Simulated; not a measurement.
# FeI2, PBE: a self-consistent calculation at fixed positions

Program: an electronic-structure code (development build), plane waves with its own PAW datasets. The cell is a known structure type with other elements put in, then strained and with its atoms displaced. It was generated, and needn't be a real material.

## Input

Lengths are in Å, energies in eV and positions fractional. Keys for the starting density, mixing and convergence are left out.

```yaml
crystal:
  lattice:
    - [2.081648, 3.596289, -0.020072]
    - [-2.085362, 3.598434, -0.016021]
    - [-0.006703, -0.034483, 6.93632]
  atoms:
    - { symbol: Fe, position: [0.014034, 0.964181, 0.960017] }
    - { symbol: I, position: [0.317271, 0.304792, 0.205621] }
    - { symbol: I, position: [0.718769, 0.687213, 0.760393] }
kpoints:
  mp_grid: { grid: [5, 5, 3], shift: [0.0, 0.0, 0.5] }
magnetization:
  spin_polarized: false
scf:
  occupations: { method: fermi_dirac }
  lower_state_search: "off"
hamiltonian:
  pseudopotentials: { kind: paw }
  xc: pbe
basis:
  ecutwfc: 420
```

## Result

- Free energy: -19505.2982 eV per cell, -6501.7661 eV per atom (its zero depends on the PAW datasets)
- Energy extrapolated to zero smearing: -19505.2408 eV per cell
- Valence electrons: 50
- k-points at the start of the run: 38
- Spin: not polarised

Electrons near each atom are the smooth valence density's integral over a sphere (radii in Å: Fe 1.40, I 1.40). The spheres may overlap, only waves up to 11 Å⁻¹ are summed, and the values aren't ionic charges.

| Atom | Electrons |
|---|---|
| Fe 1 | 15.26 |
| I 2 | 15.02 |
| I 3 | 15.07 |

Long-wave Fourier components of the smooth valence density, as its integral over the cell times exp(-iG·r), in electrons:

| h k l | d, Å | Re | Im |
|---|---|---|---|
| 0 0 1 | 6.936 | 19.6 | 4.22 |
| 0 1 0 | 3.607 | 3.81 | 2.59 |
| 1 0 0 | 3.604 | 5.44 | -0.30 |
| 1 1 0 | 3.597 | -5.61 | 3.32 |
| 0 0 2 | 3.468 | -10.0 | 1.45 |
| 1 0 -1 | 3.207 | 29.5 | -8.07 |
| 1 1 -1 | 3.206 | -3.98 | 1.77 |
| 0 1 -1 | 3.205 | 30.0 | -1.81 |
| 0 1 1 | 3.196 | -10.2 | 2.71 |
| 1 0 1 | 3.189 | -9.40 | 2.07 |
| 1 1 1 | 3.180 | 21.1 | 4.69 |
| 1 1 -2 | 2.509 | 18.0 | -6.29 |
| 1 0 -2 | 2.507 | 18.2 | -9.00 |
| 0 1 -2 | 2.504 | 20.6 | -4.86 |

This state isn't known to be the ground state.
